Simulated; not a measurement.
# Dy2Cu2O8, PBE: a self-consistent calculation at fixed positions

Program: an electronic-structure code (development build), plane waves with its own PAW datasets. The cell is a known structure type with other elements put in, at an estimated volume. It was generated, and needn't be a real material.

## Input

Lengths are in Å, energies in eV and positions fractional. Keys for the starting density, mixing and convergence are left out.

```yaml
crystal:
  lattice:
    - [-0.404005, 0.0, 5.062986]
    - [2.451695, -5.483907, 2.531493]
    - [5.307394, 0.0, 0.0]
  atoms:
    - { symbol: Dy, position: [0.12099, 0.75802, 0.37099], spin: 5.0 }
    - { symbol: Dy, position: [0.87901, 0.24198, 0.62901], spin: 5.0 }
    - { symbol: Cu, position: [0.64372, 0.71256, 0.89372], spin: 1.0 }
    - { symbol: Cu, position: [0.35628, 0.28744, 0.10628], spin: 1.0 }
    - { symbol: O, position: [0.92771, 0.56386, 0.72205] }
    - { symbol: O, position: [0.50843, 0.56386, 0.21409] }
    - { symbol: O, position: [0.07229, 0.43614, 0.27795] }
    - { symbol: O, position: [0.49157, 0.43614, 0.78591] }
    - { symbol: O, position: [0.70762, 0.0797, 0.36802] }
    - { symbol: O, position: [0.21268, 0.0797, 0.05228] }
    - { symbol: O, position: [0.29238, 0.9203, 0.63198] }
    - { symbol: O, position: [0.78732, 0.9203, 0.94772] }
kpoints:
  mp_grid: { grid: [4, 4, 4], shift: [0.0, 0.0, 0.0] }
magnetization:
  spin_polarized: true
scf:
  occupations: { method: fermi_dirac }
hamiltonian:
  pseudopotentials: { kind: paw }
  xc: pbe
basis:
  ecutwfc: 420
```

## Result

- Free energy: -38995.9187 eV per cell, -3249.6599 eV per atom (its zero depends on the PAW datasets)
- Energy extrapolated to zero smearing: -38995.6508 eV per cell
- Valence electrons: 126
- k-points at the start of the run: 36 (the crystal's symmetry wasn't imposed)
- Spin: collinear
- Total spin moment of the cell: about 14.6 μB

Electrons near each atom are the smooth valence density's integral over a sphere (radii in Å: Dy 1.40, Cu 1.40, O 0.95). The spheres may overlap, only waves up to 11 Å⁻¹ are summed, and the values aren't ionic charges. The spin moments are the program's own, from other spheres that don't overlap.

| Atom | Electrons | Spin moment, μB |
|---|---|---|
| Dy 1 | 17.77 | 5.09 |
| Dy 2 | 17.77 | 5.09 |
| Cu 3 | 19.27 | 0.41 |
| Cu 4 | 19.27 | 0.41 |
| O 5 | 5.53 | 0.33 |
| O 6 | 5.53 | 0.33 |
| O 7 | 5.53 | 0.33 |
| O 8 | 5.53 | 0.33 |
| O 9 | 5.54 | 0.43 |
| O 10 | 5.54 | 0.43 |
| O 11 | 5.54 | 0.43 |
| O 12 | 5.54 | 0.43 |

Long-wave Fourier components of the smooth valence density, as its integral over the cell times exp(-iG·r), in electrons:

| h k l | d, Å | Re | Im |
|---|---|---|---|
| 0 1 0 | 5.484 | -7.22 | 0.00 |
| 0 1 1 | 4.765 | -7.65 | 0.00 |
| 0 0 1 | 4.765 | 7.65 | 0.00 |
| 1 0 0 | 4.597 | 0.92 | 0.00 |
| 1 1 0 | 4.597 | 0.92 | 0.00 |
| 1 -1 -1 | 3.130 | 54.5 | 0.00 |
| 1 1 -1 | 3.130 | -54.5 | 0.00 |
| 0 2 1 | 3.008 | 0.62 | 0.00 |
| 0 1 -1 | 3.008 | -0.62 | 0.00 |
| 1 2 0 | 2.964 | 11.9 | 0.00 |
| 1 -1 0 | 2.964 | 11.9 | 0.00 |
| 1 2 1 | 2.963 | 52.0 | 0.00 |
| 1 0 1 | 2.963 | -52.0 | 0.00 |
| 0 2 0 | 2.742 | -27.1 | 0.00 |

This state isn't known to be the ground state. An open f shell has many self-consistent states, and a run often ends in a higher one.
